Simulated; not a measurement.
# Y2P2O8, PBE: a self-consistent calculation at fixed positions

Program: an electronic-structure code (development build), plane waves with its own PAW datasets. The cell is disordered. It was generated, and needn't be a real material.

## Input

Lengths are in Å, energies in eV and positions fractional. Keys for the starting density, mixing and convergence are left out.

```yaml
crystal:
  lattice:
    - [4.857885, -1.042315, -0.658406]
    - [-0.043545, 5.966485, 0.034123]
    - [0.154926, -0.818526, 5.304731]
  atoms:
    - { symbol: "Y", position: [0.394295, 0.746927, 0.100865] }
    - { symbol: "Y", position: [0.811477, 0.389077, 0.639693] }
    - { symbol: P, position: [0.603827, 0.888236, 0.637471] }
    - { symbol: P, position: [0.497597, 0.255671, 0.136035] }
    - { symbol: O, position: [0.263975, 0.088693, 0.41139] }
    - { symbol: O, position: [0.368539, 0.540481, 0.508506] }
    - { symbol: O, position: [0.12487, 0.335323, 0.269331] }
    - { symbol: O, position: [0.001941, 0.83485, 0.606364] }
    - { symbol: O, position: [0.948774, 0.882799, 0.942467] }
    - { symbol: O, position: [0.86774, 0.512886, 0.186969] }
    - { symbol: O, position: [0.094498, 0.189092, 0.945505] }
    - { symbol: O, position: [0.314999, 0.362348, 0.760412] }
kpoints:
  mp_grid: { grid: [4, 3, 4], shift: [0.5, 0.0, 0.5] }
magnetization:
  spin_polarized: false
scf:
  occupations: { method: fermi_dirac }
  lower_state_search: "off"
hamiltonian:
  pseudopotentials: { kind: paw }
  xc: pbe
basis:
  ecutwfc: 420
```

## Result

- Free energy: -13729.9011 eV per cell, -1144.1584 eV per atom (its zero depends on the PAW datasets)
- Energy extrapolated to zero smearing: -13729.7846 eV per cell
- Valence electrons: 80
- k-points at the start of the run: 24
- Spin: not polarised

Electrons near each atom are the smooth valence density's integral over a sphere (radii in Å: Y 1.40, P 1.39, O 0.95). The spheres may overlap, only waves up to 11 Å⁻¹ are summed, and the values aren't ionic charges.

| Atom | Electrons |
|---|---|
| Y 1 | 8.67 |
| Y 2 | 8.63 |
| P 3 | 4.30 |
| P 4 | 4.36 |
| O 5 | 5.38 |
| O 6 | 5.47 |
| O 7 | 5.40 |
| O 8 | 5.36 |
| O 9 | 5.39 |
| O 10 | 5.45 |
| O 11 | 5.41 |
| O 12 | 5.46 |

Long-wave Fourier components of the smooth valence density, as its integral over the cell times exp(-iG·r), in electrons:

| h k l | d, Å | Re | Im |
|---|---|---|---|
| 0 1 0 | 5.745 | -7.46 | -4.83 |
| 0 0 1 | 5.282 | -1.07 | 0.97 |
| 1 0 0 | 4.867 | 6.78 | -10.9 |
| 0 1 -1 | 4.257 | 4.21 | -0.38 |
| 1 -1 0 | 4.221 | 8.11 | 0.84 |
| 1 0 -1 | 3.783 | 8.33 | -2.54 |
| 0 1 1 | 3.601 | 4.47 | 4.56 |
| 1 0 1 | 3.405 | -2.08 | 3.03 |
| 1 1 0 | 3.354 | -1.71 | -5.98 |
| 1 -1 1 | 3.348 | 2.71 | 11.1 |
| 1 -1 -1 | 3.249 | 0.36 | -2.54 |
| 1 1 -1 | 3.078 | 9.21 | -9.03 |
| 0 2 0 | 2.873 | -2.64 | 12.4 |
| 1 -2 0 | 2.767 | 6.51 | -1.83 |

This state isn't known to be the ground state.
